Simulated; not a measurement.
# Ge4Cl4O2, a composed functional: a self-consistent calculation at fixed positions

Program: an electronic-structure code (development build), plane waves with its own PAW datasets. The cell is a known structure type with other elements put in, at an estimated volume, with no exact symmetry. It was generated, and needn't be a real material.

## Input

Lengths are in Å, energies in eV and positions fractional. Keys for the starting density, mixing and convergence are left out.

```yaml
crystal:
  lattice:
    - [-3.87736635, 4.95756484, 0.13206153]
    - [3.89291588, 0.14558205, 5.00479202]
    - [4.01234559, 5.06261706, 0.05207285]
  atoms:
    - { symbol: Ge, position: [0.482567, 0.95472, 0.526286] }
    - { symbol: Ge, position: [0.475681, 0.016456, 0.007004] }
    - { symbol: Ge, position: [0.990846, 0.50093, 0.50032] }
    - { symbol: Ge, position: [0.485768, 0.499083, 0.503252] }
    - { symbol: Cl, position: [0.30585, 0.634958, 0.903403] }
    - { symbol: Cl, position: [0.926602, 0.819323, 0.370444] }
    - { symbol: Cl, position: [0.709881, 0.375937, 0.014352] }
    - { symbol: Cl, position: [0.087403, 0.142791, 0.649199] }
    - { symbol: O, position: [0.617169, 0.247961, 0.64046] }
    - { symbol: O, position: [0.403857, 0.739184, 0.393036] }
kpoints:
  mp_grid: { grid: [4, 4, 4], shift: [0.5, 0.0, 0.5] }
magnetization:
  spin_polarized: false
scf:
  occupations: { method: gaussian, width: 0.0102 }
  lower_state_search: "off"
hamiltonian:
  pseudopotentials: { kind: paw }
  xc: { exchange: { pbe: 0.34, slater: 0.66 }, correlation: lyp }
basis:
  ecutwfc: 420
```

## Result

- Free energy: -22166.2571 eV per cell, -2216.6257 eV per atom (its zero depends on the PAW datasets)
- Energy extrapolated to zero smearing: -22166.2571 eV per cell
- Valence electrons: 96
- k-points at the start of the run: 32
- Spin: not polarised

Electrons near each atom are the smooth valence density's integral over a sphere (radii in Å: Ge 1.40, Cl 1.28, O 0.95). The spheres may overlap, only waves up to 11 Å⁻¹ are summed, and the values aren't ionic charges.

| Atom | Electrons |
|---|---|
| Ge 1 | 13.25 |
| Ge 2 | 12.96 |
| Ge 3 | 13.18 |
| Ge 4 | 13.67 |
| Cl 5 | 6.30 |
| Cl 6 | 6.37 |
| Cl 7 | 6.21 |
| Cl 8 | 6.24 |
| O 9 | 5.70 |
| O 10 | 5.84 |

Long-wave Fourier components of the smooth valence density, as its integral over the cell times exp(-iG·r), in electrons:

| h k l | d, Å | Re | Im |
|---|---|---|---|
| 0 1 1 | 5.346 | 25.6 | -5.91 |
| 1 0 0 | 5.321 | -25.9 | -3.21 |
| 0 0 1 | 5.315 | -28.6 | 5.65 |
| 1 -1 0 | 5.140 | -25.7 | -1.57 |
| 0 1 0 | 5.041 | -2.59 | 2.92 |
| 1 0 1 | 5.006 | -0.18 | -1.65 |
| 1 -1 -1 | 3.943 | -3.98 | -3.25 |
| 1 1 1 | 3.620 | 2.51 | 4.34 |
| 1 -1 1 | 3.488 | -4.81 | -7.38 |
| 0 1 2 | 3.140 | -22.7 | -3.84 |
| 1 0 -1 | 3.138 | -2.21 | 2.72 |
| 1 -2 -1 | 3.075 | 2.45 | -8.63 |
| 2 -1 0 | 3.057 | 22.0 | -2.89 |
| 1 1 0 | 2.995 | -6.15 | -4.44 |

This state isn't known to be the ground state.
